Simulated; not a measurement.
# DyFeO2, r2SCAN: a self-consistent calculation at fixed positions

Program: an electronic-structure code (development build), plane waves with its own PAW datasets. The cell is a known structure type with other elements put in, at an estimated volume. It was generated, and needn't be a real material.

## Input

Lengths are in Å, energies in eV and positions fractional. Keys for the starting density, mixing and convergence are left out.

```yaml
crystal:
  lattice:
    - [3.904538, 0.0, 0.0]
    - [0.0, 3.904538, 0.0]
    - [0.0, 0.0, 3.399471]
  atoms:
    - { symbol: Dy, position: [0.5, 0.5, 0.5] }
    - { symbol: Fe, position: [0.0, 0.0, 0.0] }
    - { symbol: O, position: [0.5, 0.0, 0.0] }
    - { symbol: O, position: [0.0, 0.5, 0.0] }
kpoints:
  mp_grid: { grid: [5, 5, 5], shift: [0.0, 0.0, 0.0] }
magnetization:
  spin_polarized: false
scf:
  occupations: { method: fermi_dirac }
  lower_state_search: standard
hamiltonian:
  pseudopotentials: { kind: paw }
  xc: r2scan
basis:
  ecutwfc: 500
```

## Result

- Free energy: -16239.5422 eV per cell, -4059.8856 eV per atom (its zero depends on the PAW datasets)
- Energy extrapolated to zero smearing: -16239.3435 eV per cell
- Valence electrons: 48
- k-points at the start of the run: 63 (the crystal's symmetry wasn't imposed)
- Spin: not polarised

Electrons near each atom are the smooth valence density's integral over a sphere (radii in Å: Dy 1.40, Fe 1.40, O 0.95). The spheres may overlap, only waves up to 11 Å⁻¹ are summed, and the values aren't ionic charges.

| Atom | Electrons |
|---|---|
| Dy 1 | 17.74 |
| Fe 2 | 16.21 |
| O 3 | 5.72 |
| O 4 | 5.72 |

Long-wave Fourier components of the smooth valence density, as its integral over the cell times exp(-iG·r), in electrons:

| h k l | d, Å | Re | Im |
|---|---|---|---|
| 0 1 0 | 3.905 | -1.82 | 0.00 |
| 1 0 0 | 3.905 | -1.81 | 0.00 |
| 0 0 1 | 3.400 | 8.02 | 0.00 |
| 1 1 0 | 2.761 | 14.3 | 0.00 |
| 1 -1 0 | 2.761 | 14.3 | 0.00 |
| 0 1 1 | 2.564 | 21.5 | 0.00 |
| 0 1 -1 | 2.564 | 21.5 | 0.00 |
| 1 0 1 | 2.564 | 21.5 | 0.00 |
| 1 0 -1 | 2.564 | 21.5 | 0.00 |
| 1 1 1 | 2.143 | -7.07 | 0.00 |
| 1 1 -1 | 2.143 | -7.07 | 0.00 |
| 1 -1 1 | 2.143 | -7.07 | 0.00 |
| 1 -1 -1 | 2.143 | -7.07 | 0.00 |
| 0 2 0 | 1.952 | 22.5 | 0.00 |

This state isn't known to be the ground state.
